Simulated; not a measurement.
# Au3Y3In3, a composed functional: a self-consistent calculation at fixed positions

Program: an electronic-structure code (development build), plane waves with its own PAW datasets. The cell is strained, with displaced atoms. It was generated, and needn't be a real material.

## Input

Lengths are in Å, energies in eV and positions fractional. Keys for the starting density, mixing and convergence are left out.

```yaml
crystal:
  lattice:
    - [3.720277, 6.469944, 0.259972]
    - [-4.080335, 6.677823, 0.1237]
    - [0.069226, 0.112528, 4.014438]
  atoms:
    - { symbol: Au, position: [0.317028, 0.339037, 0.014147] }
    - { symbol: Au, position: [0.678358, 0.600265, 0.049487] }
    - { symbol: "Y", position: [0.560645, 0.38564, 0.589131] }
    - { symbol: "Y", position: [0.39988, 0.989397, 0.499545] }
    - { symbol: "Y", position: [0.978591, 0.585943, 0.447701] }
    - { symbol: Au, position: [0.979921, 0.003557, 0.523564] }
    - { symbol: In, position: [0.254886, 0.746069, 0.020052] }
    - { symbol: In, position: [0.711452, 0.061445, 0.998276] }
    - { symbol: In, position: [0.943843, 0.242454, 0.940614] }
kpoints:
  mp_grid: { grid: [3, 3, 5], shift: [0.5, 0.0, 0.0] }
magnetization:
  spin_polarized: false
scf:
  occupations: { method: fermi_dirac }
  lower_state_search: "off"
hamiltonian:
  pseudopotentials: { kind: paw }
  xc:
    exchange: { pbe: { weight: 1.0, kappa: 0.469, mu: 0.1695 } }
    correlation: lyp
basis:
  ecutwfc: 420
```

## Result

- Free energy: -67199.6633 eV per cell, -7466.6293 eV per atom (its zero depends on the PAW datasets)
- Energy extrapolated to zero smearing: -67199.5830 eV per cell
- Valence electrons: 129
- k-points at the start of the run: 23
- Spin: not polarised

Electrons near each atom are the smooth valence density's integral over a sphere (radii in Å: Au 1.40, Y 1.40, In 1.40). The spheres may overlap, only waves up to 11 Å⁻¹ are summed, and the values aren't ionic charges.

| Atom | Electrons |
|---|---|
| Au 1 | 18.05 |
| Au 2 | 18.02 |
| Y 3 | 9.12 |
| Y 4 | 8.80 |
| Y 5 | 8.85 |
| Au 6 | 18.14 |
| In 7 | 11.59 |
| In 8 | 11.81 |
| In 9 | 11.84 |

Long-wave Fourier components of the smooth valence density, as its integral over the cell times exp(-iG·r), in electrons:

| h k l | d, Å | Re | Im |
|---|---|---|---|
| 0 1 0 | 6.866 | -0.62 | -9.88 |
| 1 1 0 | 6.559 | 15.1 | 0.64 |
| 1 0 0 | 6.539 | 3.29 | 4.81 |
| 0 0 1 | 4.007 | 21.8 | 0.24 |
| 1 2 0 | 3.906 | 30.5 | 8.46 |
| 1 -1 0 | 3.894 | 15.2 | 0.23 |
| 2 1 0 | 3.725 | 25.9 | 1.05 |
| 1 0 1 | 3.513 | -15.5 | 3.26 |
| 1 1 1 | 3.512 | -5.45 | 6.68 |
| 0 1 -1 | 3.464 | -28.1 | -11.3 |
| 0 1 1 | 3.458 | -10.4 | -0.74 |
| 0 2 0 | 3.433 | 10.1 | -6.84 |
| 1 1 -1 | 3.334 | -3.90 | -9.82 |
| 1 0 -1 | 3.329 | -13.4 | -1.01 |

This state isn't known to be the ground state.
